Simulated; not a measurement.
# TiSbNi, PBE: a self-consistent calculation at fixed positions

Program: an electronic-structure code (development build), plane waves with its own PAW datasets. The cell matches entry 1538125 of the Crystallography Open Database, at 1.000 times its volume per atom.

## Input

Lengths are in Å, energies in eV and positions fractional. Keys for the starting density, mixing and convergence are left out.

```yaml
crystal:
  lattice:
    - [0.0, 2.93626, 2.93626]
    - [2.93626, 0.0, 2.93626]
    - [2.93626, 2.93626, 0.0]
  atoms:
    - { symbol: Ti, position: [0.25, 0.25, 0.25] }
    - { symbol: Sb, position: [0.5, 0.5, 0.5] }
    - { symbol: Ni, position: [0.0, 0.0, 0.0] }
kpoints:
  mp_grid: { grid: [5, 5, 5], shift: [0.0, 0.0, 0.0] }
magnetization:
  spin_polarized: false
scf:
  occupations: { method: fermi_dirac }
  lower_state_search: "off"
hamiltonian:
  pseudopotentials: { kind: paw }
  xc: pbe
basis:
  ecutwfc: 420
```

## Result

- Free energy: -14823.5805 eV per cell, -4941.1935 eV per atom (its zero depends on the PAW datasets)
- Energy extrapolated to zero smearing: -14823.5516 eV per cell
- Valence electrons: 45
- k-points at the start of the run: 10
- Spin: not polarised

Electrons near each atom are the smooth valence density's integral over a sphere (radii in Å: Ti 1.40, Sb 1.40, Ni 1.38). The spheres may overlap, only waves up to 11 Å⁻¹ are summed, and the values aren't ionic charges.

| Atom | Electrons |
|---|---|
| Ti 1 | 11.51 |
| Sb 2 | 13.54 |
| Ni 3 | 17.69 |

Long-wave Fourier components of the smooth valence density, as its integral over the cell times exp(-iG·r), in electrons:

| h k l | d, Å | Re | Im |
|---|---|---|---|
| 0 0 1 | 3.390 | 4.60 | -7.99 |
| 0 1 0 | 3.390 | 4.60 | -7.99 |
| 1 0 0 | 3.390 | 4.60 | -7.99 |
| 1 1 1 | 3.390 | 4.60 | 7.99 |
| 0 1 1 | 2.936 | 15.0 | 0.00 |
| 1 0 1 | 2.936 | 15.0 | 0.00 |
| 1 1 0 | 2.936 | 15.0 | 0.00 |
| 0 1 -1 | 2.076 | 22.0 | 0.00 |
| 1 0 -1 | 2.076 | 22.0 | 0.00 |
| 1 1 2 | 2.076 | 22.0 | 0.00 |
| 1 2 1 | 2.076 | 22.0 | 0.00 |
| 1 -1 0 | 2.076 | 22.0 | 0.00 |
| 2 1 1 | 2.076 | 22.0 | 0.00 |
| 0 1 2 | 1.771 | 4.40 | 4.01 |

This state isn't known to be the ground state.
